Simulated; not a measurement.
# Ba2MnTeO6, PBE +U: a self-consistent calculation at fixed positions

Program: an electronic-structure code (development build), plane waves with its own PAW datasets. The cell is a slab in vacuum. It was generated, and needn't be a real material.

## Input

Lengths are in Å, energies in eV and positions fractional. Keys for the starting density, mixing and convergence are left out.

```yaml
crystal:
  lattice:
    - [5.965655, 0.0, 0.0]
    - [-2.935909, 5.241572, 0.0]
    - [0.0, 0.0, 11.878328]
  atoms:
    - { symbol: Ba, position: [0.484311, 0.552015, 0.352628] }
    - { symbol: Ba, position: [0.136474, 0.882313, 0.146019] }
    - { symbol: Mn, position: [0.802151, 0.219165, 0.251512], spin: -0.11 }
    - { symbol: Te, position: [0.458961, 0.543061, 0.045266] }
    - { symbol: O, position: [0.988265, 0.572068, 0.355921] }
    - { symbol: O, position: [0.629721, 0.387731, 0.142479] }
    - { symbol: O, position: [0.632996, 0.858991, 0.141198] }
    - { symbol: O, position: [0.985424, 0.044789, 0.361774] }
    - { symbol: O, position: [0.46262, 0.039403, 0.360695] }
    - { symbol: O, position: [0.152432, 0.392972, 0.147284] }
kpoints:
  mp_grid: { grid: [4, 4, 1], shift: [0.5, 0.5, 0.0] }
magnetization:
  spin_polarized: true
scf:
  occupations: { method: cold, width: 0.0292 }
hamiltonian:
  pseudopotentials: { kind: paw }
  xc: pbe
  hubbard:
    projectors: all-electron-ortho-atomic
    sites: [{ species: Mn, l: d, u_eff: 6.13 }]
basis:
  ecutwfc: 420
```

## Result

- Free energy: -26178.6395 eV per cell, -2617.8640 eV per atom (its zero depends on the PAW datasets)
- Valence electrons: 87
- Spin: collinear
- Total spin moment of the cell: about -3.0 μB

Electrons near each atom are the smooth valence density's integral over a sphere (radii in Å: Ba 1.40, Mn 1.40, Te 1.40, O 0.95). The spheres may overlap, only waves up to 11 Å⁻¹ are summed, and the values aren't ionic charges. The spin moments are the program's own, from other spheres that don't overlap.

| Atom | Electrons | Spin moment, μB |
|---|---|---|
| Ba 1 | 7.30 | -0.01 |
| Ba 2 | 7.32 | -0.01 |
| Mn 3 | 13.91 | -4.17 |
| Te 4 | 14.26 | -0.05 |
| O 5 | 5.37 | 0.62 |
| O 6 | 5.59 | 0.00 |
| O 7 | 5.59 | -0.01 |
| O 8 | 5.35 | 0.71 |
| O 9 | 5.37 | 0.66 |
| O 10 | 5.61 | -0.01 |

Eigenvalues of the Hubbard occupation matrices (spin up; spin down):

- Mn 3 3d: 0.03 0.03 0.03 0.07 0.08; 0.94 0.94 1.00 1.00 1.00

Long-wave Fourier components of the smooth valence density, as the integral over the cell of the density times exp(-iG·r), in electrons:

| h k l | d, Å | Re | Im |
|---|---|---|---|
| 0 0 1 | 11.878 | 14.0 | -61.3 |
| 0 0 2 | 5.939 | -13.1 | -6.79 |
| 0 1 0 | 5.242 | -10.5 | -5.91 |
| 1 0 0 | 5.205 | -9.04 | 6.56 |
| 1 -1 0 | 5.165 | 2.44 | 11.1 |
| 0 1 1 | 4.795 | -21.0 | 5.10 |
| 0 1 -1 | 4.795 | -3.15 | 1.59 |
| 1 0 1 | 4.767 | -2.64 | -3.00 |
| 1 0 -1 | 4.767 | -20.9 | -2.81 |
| 1 -1 1 | 4.737 | 17.3 | 12.0 |
| 1 -1 -1 | 4.737 | 3.79 | 0.17 |
| 0 0 3 | 3.959 | 7.41 | -14.5 |
| 0 1 2 | 3.930 | -8.61 | 20.4 |
| 0 1 -2 | 3.930 | -11.7 | 5.94 |

This state isn't known to be the ground state.
